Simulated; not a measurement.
# P2Eu2Au2, a composed functional: a self-consistent calculation at fixed positions

Program: an electronic-structure code (development build), plane waves with its own PAW datasets. The cell matches entry 7209386 of the Crystallography Open Database, at 1.002 times its volume per atom.

## Input

Lengths are in Å, energies in eV and positions fractional. Keys for the starting density, mixing and convergence are left out.

```yaml
crystal:
  lattice:
    - [4.315828, 0.0, 0.0]
    - [-2.157914, 3.737619, 0.0]
    - [0.0, 0.0, 8.263414]
  atoms:
    - { symbol: P, position: [0.3333, 0.6667, 0.25] }
    - { symbol: P, position: [0.6666, 0.3333, 0.75] }
    - { symbol: Eu, position: [0.0, 0.0, 0.0], spin: 7.0 }
    - { symbol: Eu, position: [0.0, 0.0, 0.5], spin: 7.0 }
    - { symbol: Au, position: [0.3333, 0.6667, 0.75] }
    - { symbol: Au, position: [0.6666, 0.3333, 0.25] }
kpoints:
  mp_grid: { grid: [3, 3, 1], shift: [0, 0, 0] }
magnetization:
  spin_polarized: true
scf:
  occupations: { method: cold, width: 0.0246 }
hamiltonian:
  pseudopotentials: { kind: paw }
  xc:
    exchange: hjs_pbesol
    correlation: pbesol
    exx: { coeff: 0.156, omega: 0.3 }
basis:
  ecutwfc: 420
```

## Result

The hybrid ran on the mesh above. Its free energy and density were then corrected to a 5×5×2 mesh, by adding the change that a PBEsol run showed between the two meshes.

- Free energy: -44920.5174 eV per cell, -7486.7529 eV per atom (its zero depends on the PAW datasets)
- Valence electrons: 82
- k-points at the start of the run: 4
- Spin: collinear
- Total spin moment of the cell: about 13.8 μB

Electrons near each atom are the smooth valence density's integral over a sphere (radii in Å: P 1.39, Eu 1.40, Au 1.40). The spheres may overlap, only waves up to 11 Å⁻¹ are summed, and the values aren't ionic charges. The spin moments are the program's own, from other spheres that don't overlap.

| Atom | Electrons | Spin moment, μB |
|---|---|---|
| P 1 | 4.63 | -0.06 |
| P 2 | 4.63 | -0.06 |
| Eu 3 | 14.82 | 6.87 |
| Eu 4 | 14.82 | 6.87 |
| Au 5 | 18.04 | -0.04 |
| Au 6 | 18.04 | -0.04 |

Long-wave Fourier components of the smooth valence density, as its integral over the cell times exp(-iG·r), in electrons:

| h k l | d, Å | Re | Im |
|---|---|---|---|
| 0 0 2 | 4.132 | -10.5 | 0.00 |
| 0 1 0 | 3.738 | 6.58 | 0.00 |
| 1 0 0 | 3.738 | 6.58 | -0.01 |
| 1 -1 0 | 3.738 | 6.58 | -0.01 |
| 0 1 1 | 3.405 | -18.5 | 0.00 |
| 0 1 -1 | 3.405 | 18.5 | 0.00 |
| 1 0 1 | 3.405 | 18.5 | 0.01 |
| 1 0 -1 | 3.405 | -18.5 | -0.01 |
| 1 -1 1 | 3.405 | -18.5 | -0.01 |
| 1 -1 -1 | 3.405 | 18.5 | 0.01 |
| 0 1 2 | 2.772 | 30.4 | 0.00 |
| 0 1 -2 | 2.772 | 30.4 | 0.00 |
| 1 0 2 | 2.772 | 30.5 | 0.00 |
| 1 0 -2 | 2.772 | 30.5 | 0.00 |

This state isn't known to be the ground state.
